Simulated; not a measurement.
# Pb4Mg4Ba2, r2SCAN: a self-consistent calculation at fixed positions

Program: an electronic-structure code (development build), plane waves with its own PAW datasets. The cell is strained, with displaced atoms. It was generated, and needn't be a real material.

## Input

Lengths are in Å, energies in eV and positions fractional. Keys for the starting density, mixing and convergence are left out.

```yaml
crystal:
  lattice:
    - [5.080591, 0.060701, 0.02435]
    - [0.060701, 5.201077, -0.06745]
    - [0.058976, -0.163365, 12.532063]
  atoms:
    - { symbol: Pb, position: [0.000389, 0.481557, 0.863206] }
    - { symbol: Pb, position: [0.505488, 0.013514, 0.142139] }
    - { symbol: Mg, position: [0.995448, 0.010604, 0.994691] }
    - { symbol: Mg, position: [0.487031, 0.527074, 0.010686] }
    - { symbol: Mg, position: [0.993164, 0.507417, 0.634413] }
    - { symbol: Mg, position: [0.497944, 0.989585, 0.376099] }
    - { symbol: Ba, position: [0.017276, 0.494142, 0.255304] }
    - { symbol: Ba, position: [0.502097, 0.034352, 0.749071] }
    - { symbol: Pb, position: [0.985153, 0.976784, 0.495708] }
    - { symbol: Pb, position: [0.505555, 0.488369, 0.501017] }
kpoints:
  mp_grid: { grid: [4, 4, 2], shift: [0.0, 0.0, 0.5] }
magnetization:
  spin_polarized: false
scf:
  occupations: { method: fermi_dirac }
  lower_state_search: "off"
hamiltonian:
  pseudopotentials: { kind: paw }
  xc: r2scan
basis:
  ecutwfc: 500
```

## Result

- Free energy: -67322.7528 eV per cell, -6732.2753 eV per atom (its zero depends on the PAW datasets)
- Energy extrapolated to zero smearing: -67322.7099 eV per cell
- Valence electrons: 116
- k-points at the start of the run: 16
- Spin: not polarised

Electrons near each atom are the smooth valence density's integral over a sphere (radii in Å: Pb 1.40, Mg 1.40, Ba 1.40). The spheres may overlap, only waves up to 11 Å⁻¹ are summed, and the values aren't ionic charges.

| Atom | Electrons |
|---|---|
| Pb 1 | 12.15 |
| Pb 2 | 12.15 |
| Mg 3 | 8.74 |
| Mg 4 | 8.74 |
| Mg 5 | 8.84 |
| Mg 6 | 8.88 |
| Ba 7 | 7.31 |
| Ba 8 | 7.31 |
| Pb 9 | 12.08 |
| Pb 10 | 12.08 |

Long-wave Fourier components of the smooth valence density, as its integral over the cell times exp(-iG·r), in electrons:

| h k l | d, Å | Re | Im |
|---|---|---|---|
| 0 0 1 | 12.528 | -3.99 | -0.45 |
| 0 0 2 | 6.264 | 21.6 | 0.50 |
| 0 1 0 | 5.199 | -0.10 | -1.26 |
| 1 0 0 | 5.079 | -0.06 | 0.95 |
| 0 1 -1 | 4.847 | -1.88 | 14.2 |
| 0 1 1 | 4.758 | 1.30 | -18.1 |
| 1 0 1 | 4.724 | -0.20 | 15.3 |
| 1 0 -1 | 4.691 | 1.40 | -18.7 |
| 0 0 3 | 4.176 | -8.48 | -1.77 |
| 0 1 -2 | 4.053 | 0.29 | 4.71 |
| 1 0 2 | 3.965 | 0.34 | 7.05 |
| 0 1 2 | 3.950 | 0.85 | 1.70 |
| 1 0 -2 | 3.926 | -1.02 | -4.59 |
| 1 1 0 | 3.677 | -9.22 | 2.39 |

This state isn't known to be the ground state.
